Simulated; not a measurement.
# Ga2Ge2La, PBE with spin-orbit coupling: a self-consistent calculation at fixed positions

Program: an electronic-structure code (development build), plane waves with its own PAW datasets. The cell is a known structure type with other elements put in, at an estimated volume. It was generated, and needn't be a real material.

## Input

Lengths are in Å, energies in eV and positions fractional. Keys for the starting density, mixing and convergence are left out.

```yaml
crystal:
  lattice:
    - [0.0, 4.280545, 0.0]
    - [4.280545, 0.0, 0.0]
    - [2.140273, 2.140273, -5.357478]
  atoms:
    - { symbol: Ga, position: [0.373, 0.373, 0.254] }
    - { symbol: Ga, position: [0.627, 0.627, 0.746] }
    - { symbol: Ge, position: [0.75, 0.25, 0.5] }
    - { symbol: Ge, position: [0.25, 0.75, 0.5] }
    - { symbol: La, position: [0.0, 0.0, 0.0] }
kpoints:
  mp_grid: { grid: [5, 5, 4], shift: [0.5, 0.5, 0.0] }
magnetization:
  noncollinear: true
  spin_orbit: true
scf:
  occupations: { method: fermi_dirac, width: 0.0512 }
hamiltonian:
  pseudopotentials: { kind: paw_fr }
  xc: pbe
basis:
  ecutwfc: 420
```

## Result

- Free energy: -22412.9653 eV per cell, -4482.5931 eV per atom (its zero depends on the PAW datasets)
- Energy extrapolated to zero smearing: -22412.9604 eV per cell
- Valence electrons: 65
- k-points at the start of the run: 33
- Spin: spinor wavefunctions, with every site's spin moment under 0.01 μB

Electrons near each atom are the smooth valence density's integral over a sphere (radii in Å: Ga 1.40, Ge 1.40, La 1.40). The spheres may overlap, only waves up to 11 Å⁻¹ are summed, and the values aren't ionic charges.

| Atom | Electrons |
|---|---|
| Ga 1 | 12.31 |
| Ga 2 | 12.31 |
| Ge 3 | 13.12 |
| Ge 4 | 13.12 |
| La 5 | 8.18 |

Long-wave Fourier components of the smooth valence density, as its integral over the cell times exp(-iG·r), in electrons:

| h k l | d, Å | Re | Im |
|---|---|---|---|
| 0 0 1 | 5.357 | -17.3 | 0.00 |
| 0 1 0 | 3.975 | -8.62 | 0.00 |
| 1 0 0 | 3.975 | -8.62 | 0.00 |
| 0 1 1 | 3.975 | -8.61 | 0.00 |
| 1 0 1 | 3.975 | -8.61 | 0.00 |
| 1 1 1 | 3.027 | 2.85 | 0.00 |
| 1 -1 0 | 3.027 | 2.84 | 0.00 |
| 0 1 2 | 2.742 | 16.0 | 0.00 |
| 0 1 -1 | 2.742 | 16.0 | 0.00 |
| 1 0 2 | 2.742 | 16.0 | 0.00 |
| 1 0 -1 | 2.742 | 16.0 | 0.00 |
| 0 0 2 | 2.679 | 4.17 | 0.00 |
| 1 1 0 | 2.635 | 20.5 | 0.00 |
| 1 1 2 | 2.635 | 20.5 | 0.00 |

This state isn't known to be the ground state.
